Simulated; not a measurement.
# Ge8Er4Ir4, PBE: a self-consistent calculation at fixed positions

Program: an electronic-structure code (development build), plane waves with its own PAW datasets. The cell is a slab in vacuum. It was generated, and needn't be a real material.

## Input

Lengths are in Å, energies in eV and positions fractional. Keys for the starting density, mixing and convergence are left out.

```yaml
crystal:
  lattice:
    - [9.555764, 0.0, 0.0]
    - [-4.334477, 7.943294, 0.0]
    - [0.0, 0.0, 14.943352]
  atoms:
    - { symbol: Ge, position: [0.29268, 0.649701, 0.198096] }
    - { symbol: Ge, position: [0.935796, 0.478081, 0.245088] }
    - { symbol: Er, position: [0.440795, 0.69438, 0.026065] }
    - { symbol: Er, position: [0.660552, 0.321134, 0.1486] }
    - { symbol: Ge, position: [0.646969, 0.67291, 0.14421] }
    - { symbol: Ge, position: [0.426693, 0.039329, 0.01966] }
    - { symbol: Ge, position: [0.404163, 0.384732, 0.022195] }
    - { symbol: Ge, position: [0.676917, 0.988211, 0.145104] }
    - { symbol: Ir, position: [0.345551, 0.434049, 0.18419] }
    - { symbol: Ir, position: [0.8237, 0.14018, 0.269145] }
    - { symbol: Ir, position: [0.856153, 0.681112, 0.255908] }
    - { symbol: Ir, position: [0.367774, 0.919867, 0.174568] }
    - { symbol: Ge, position: [0.239497, 0.125183, 0.198196] }
    - { symbol: Ge, position: [0.966524, 0.967586, 0.252987] }
    - { symbol: Er, position: [0.041014, 0.282325, 0.079884] }
    - { symbol: Er, position: [0.034102, 0.751721, 0.080303] }
kpoints:
  mp_grid: { grid: [2, 3, 1], shift: [0.5, 0.5, 0.0] }
magnetization:
  spin_polarized: false
scf:
  occupations: { method: fermi_dirac }
  lower_state_search: "off"
hamiltonian:
  pseudopotentials: { kind: paw }
  xc: pbe
basis:
  ecutwfc: 420
```

## Result

- Free energy: -130440.7135 eV per cell, -8152.5446 eV per atom (its zero depends on the PAW datasets)
- Energy extrapolated to zero smearing: -130439.4766 eV per cell
- Valence electrons: 268
- k-points at the start of the run: 3
- Spin: not polarised

Electrons near each atom are the smooth valence density's integral over a sphere (radii in Å: Ge 1.40, Er 1.40, Ir 1.40). The spheres may overlap, only waves up to 11 Å⁻¹ are summed, and the values aren't ionic charges.

| Atom | Electrons |
|---|---|
| Ge 1 | 13.43 |
| Ge 2 | 13.02 |
| Er 3 | 20.12 |
| Er 4 | 19.97 |
| Ge 5 | 12.86 |
| Ge 6 | 12.70 |
| Ge 7 | 12.79 |
| Ge 8 | 12.99 |
| Ir 9 | 16.07 |
| Ir 10 | 15.84 |
| Ir 11 | 16.04 |
| Ir 12 | 16.03 |
| Ge 13 | 12.91 |
| Ge 14 | 13.13 |
| Er 15 | 19.88 |
| Er 16 | 19.89 |

Long-wave Fourier components of the smooth valence density, as the integral over the cell of the density times exp(-iG·r), in electrons:

| h k l | d, Å | Re | Im |
|---|---|---|---|
| 0 0 1 | 14.943 | 136 | -184 |
| 1 0 0 | 8.388 | -7.31 | -6.90 |
| 1 -1 0 | 7.985 | -1.86 | 9.43 |
| 0 1 0 | 7.943 | -5.66 | 7.33 |
| 0 0 2 | 7.472 | -43.4 | -127 |
| 1 0 1 | 7.315 | -20.2 | -40.3 |
| 1 0 -1 | 7.315 | -42.8 | -10.5 |
| 1 -1 1 | 7.043 | -1.25 | 10.4 |
| 1 -1 -1 | 7.043 | -3.80 | 7.47 |
| 0 1 1 | 7.014 | -6.49 | 6.73 |
| 0 1 -1 | 7.014 | -11.1 | 5.46 |
| 1 0 2 | 5.579 | -50.4 | -11.5 |
| 1 0 -2 | 5.579 | -24.0 | -50.3 |
| 1 -1 2 | 5.456 | 1.43 | 15.0 |

This state isn't known to be the ground state. Spin polarisation was switched off, and a magnetic state may lie much lower.
